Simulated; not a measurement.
# Br4S4Sb4, PBE: a self-consistent calculation at fixed positions

Program: an electronic-structure code (development build), plane waves with its own PAW datasets. The cell is disordered. It was generated, and needn't be a real material.

## Input

Lengths are in Å, energies in eV and positions fractional. Keys for the starting density, mixing and convergence are left out.

```yaml
crystal:
  lattice:
    - [8.41012, 0.910212, 0.937856]
    - [1.694174, 5.99966, -0.921734]
    - [-0.738887, -0.789588, 6.814648]
  atoms:
    - { symbol: Br, position: [0.367704, 0.699457, 0.526143] }
    - { symbol: Br, position: [0.470494, 0.915005, 0.933055] }
    - { symbol: Br, position: [0.787391, 0.067527, 0.068542] }
    - { symbol: Br, position: [0.035654, 0.704302, 0.714893] }
    - { symbol: S, position: [0.746326, 0.334546, 0.596741] }
    - { symbol: S, position: [0.510004, 0.336879, 0.878965] }
    - { symbol: S, position: [0.77273, 0.607212, 0.056571] }
    - { symbol: S, position: [0.391324, 0.175118, 0.370903] }
    - { symbol: Sb, position: [0.084308, 0.198017, 0.808701] }
    - { symbol: Sb, position: [0.206514, 0.758459, 0.122792] }
    - { symbol: Sb, position: [0.690863, 0.838689, 0.517222] }
    - { symbol: Sb, position: [0.015538, 0.337053, 0.307692] }
kpoints:
  mp_grid: { grid: [3, 3, 3], shift: [0.0, 0.5, 0.0] }
magnetization:
  spin_polarized: false
scf:
  occupations: { method: fermi_dirac }
  lower_state_search: "off"
hamiltonian:
  pseudopotentials: { kind: paw }
  xc: pbe
basis:
  ecutwfc: 420
```

## Result

- Free energy: -40673.0601 eV per cell, -3389.4217 eV per atom (its zero depends on the PAW datasets)
- Energy extrapolated to zero smearing: -40672.8815 eV per cell
- Valence electrons: 112
- k-points at the start of the run: 14
- Spin: not polarised

Electrons near each atom are the smooth valence density's integral over a sphere (radii in Å: Br 1.40, S 1.32, Sb 1.40). The spheres may overlap, only waves up to 11 Å⁻¹ are summed, and the values aren't ionic charges.

| Atom | Electrons |
|---|---|
| Br 1 | 5.93 |
| Br 2 | 5.91 |
| Br 3 | 5.94 |
| Br 4 | 6.00 |
| S 5 | 4.94 |
| S 6 | 4.89 |
| S 7 | 4.94 |
| S 8 | 4.93 |
| Sb 9 | 12.68 |
| Sb 10 | 12.70 |
| Sb 11 | 12.64 |
| Sb 12 | 12.78 |

Long-wave Fourier components of the smooth valence density, as its integral over the cell times exp(-iG·r), in electrons:

| h k l | d, Å | Re | Im |
|---|---|---|---|
| 1 0 0 | 7.928 | 12.3 | -2.09 |
| 0 0 1 | 6.586 | 0.81 | -0.29 |
| 1 1 0 | 5.666 | -7.09 | -12.9 |
| 0 1 0 | 5.632 | 4.65 | 1.86 |
| 1 0 1 | 5.336 | 1.12 | -14.1 |
| 0 1 -1 | 5.096 | -0.12 | -6.16 |
| 1 1 -1 | 4.881 | 13.8 | 0.01 |
| 1 0 -1 | 4.834 | 8.44 | -7.37 |
| 2 1 0 | 3.997 | -5.42 | -28.1 |
| 2 0 0 | 3.964 | -0.56 | -14.0 |
| 1 -1 0 | 3.962 | -7.86 | 15.0 |
| 1 1 1 | 3.880 | 14.6 | 0.81 |
| 1 -1 1 | 3.867 | -2.81 | 3.25 |
| 0 1 1 | 3.763 | 5.82 | 3.04 |

This state isn't known to be the ground state.
